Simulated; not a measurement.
# Br2N2Rb2, a composed functional: a self-consistent calculation at fixed positions

Program: an electronic-structure code (development build), plane waves with its own PAW datasets. The cell is a known structure type with other elements put in, at an estimated volume. It was generated, and needn't be a real material.

## Input

Lengths are in Å, energies in eV and positions fractional. Keys for the starting density, mixing and convergence are left out.

```yaml
crystal:
  lattice:
    - [4.640877, 0.0, 0.0]
    - [0.0, 4.014502, 0.0]
    - [0.0, 0.0, 9.745109]
  atoms:
    - { symbol: Br, position: [0.25, 0.25, 0.3393] }
    - { symbol: Br, position: [0.75, 0.75, 0.6607] }
    - { symbol: "N", position: [0.25, 0.25, 0.959] }
    - { symbol: "N", position: [0.75, 0.75, 0.041] }
    - { symbol: Rb, position: [0.25, 0.75, 0.1] }
    - { symbol: Rb, position: [0.75, 0.25, 0.9] }
kpoints:
  mp_grid: { grid: [4, 5, 2], shift: [0.5, 0.0, 0.5] }
magnetization:
  spin_polarized: false
scf:
  occupations: { method: fermi_dirac, width: 0.0206 }
  lower_state_search: "off"
hamiltonian:
  pseudopotentials: { kind: paw }
  xc: { exchange: { b88: 0.65, slater: 0.35 }, correlation: pbesol }
basis:
  ecutwfc: 420
```

## Result

- Free energy: -12721.5124 eV per cell, -2120.2521 eV per atom (its zero depends on the PAW datasets)
- Energy extrapolated to zero smearing: -12721.4972 eV per cell
- Valence electrons: 42
- k-points at the start of the run: 6
- Spin: not polarised

Electrons near each atom are the smooth valence density's integral over a sphere (radii in Å: Br 1.40, N 1.02, Rb 1.40). The spheres may overlap, only waves up to 11 Å⁻¹ are summed, and the values aren't ionic charges.

| Atom | Electrons |
|---|---|
| Br 1 | 5.86 |
| Br 2 | 5.86 |
| N 3 | 4.37 |
| N 4 | 4.37 |
| Rb 5 | 7.66 |
| Rb 6 | 7.66 |

Long-wave Fourier components of the smooth valence density, as its integral over the cell times exp(-iG·r), in electrons:

| h k l | d, Å | Re | Im |
|---|---|---|---|
| 0 0 1 | 9.745 | 15.6 | 0.00 |
| 0 0 2 | 4.873 | 7.07 | 0.00 |
| 1 0 1 | 4.190 | -12.2 | 0.00 |
| 1 0 -1 | 4.190 | 12.2 | 0.00 |
| 0 1 1 | 3.712 | 1.45 | 0.00 |
| 0 1 -1 | 3.712 | -1.45 | 0.00 |
| 1 0 2 | 3.361 | 0.53 | 0.00 |
| 1 0 -2 | 3.361 | -0.53 | 0.00 |
| 0 0 3 | 3.248 | 8.67 | 0.00 |
| 0 1 2 | 3.098 | 16.9 | 0.00 |
| 0 1 -2 | 3.098 | -16.9 | 0.00 |
| 1 1 0 | 3.036 | -4.02 | 0.00 |
| 1 -1 0 | 3.036 | 4.02 | 0.00 |
| 1 1 1 | 2.899 | 2.94 | 0.00 |

This state isn't known to be the ground state.
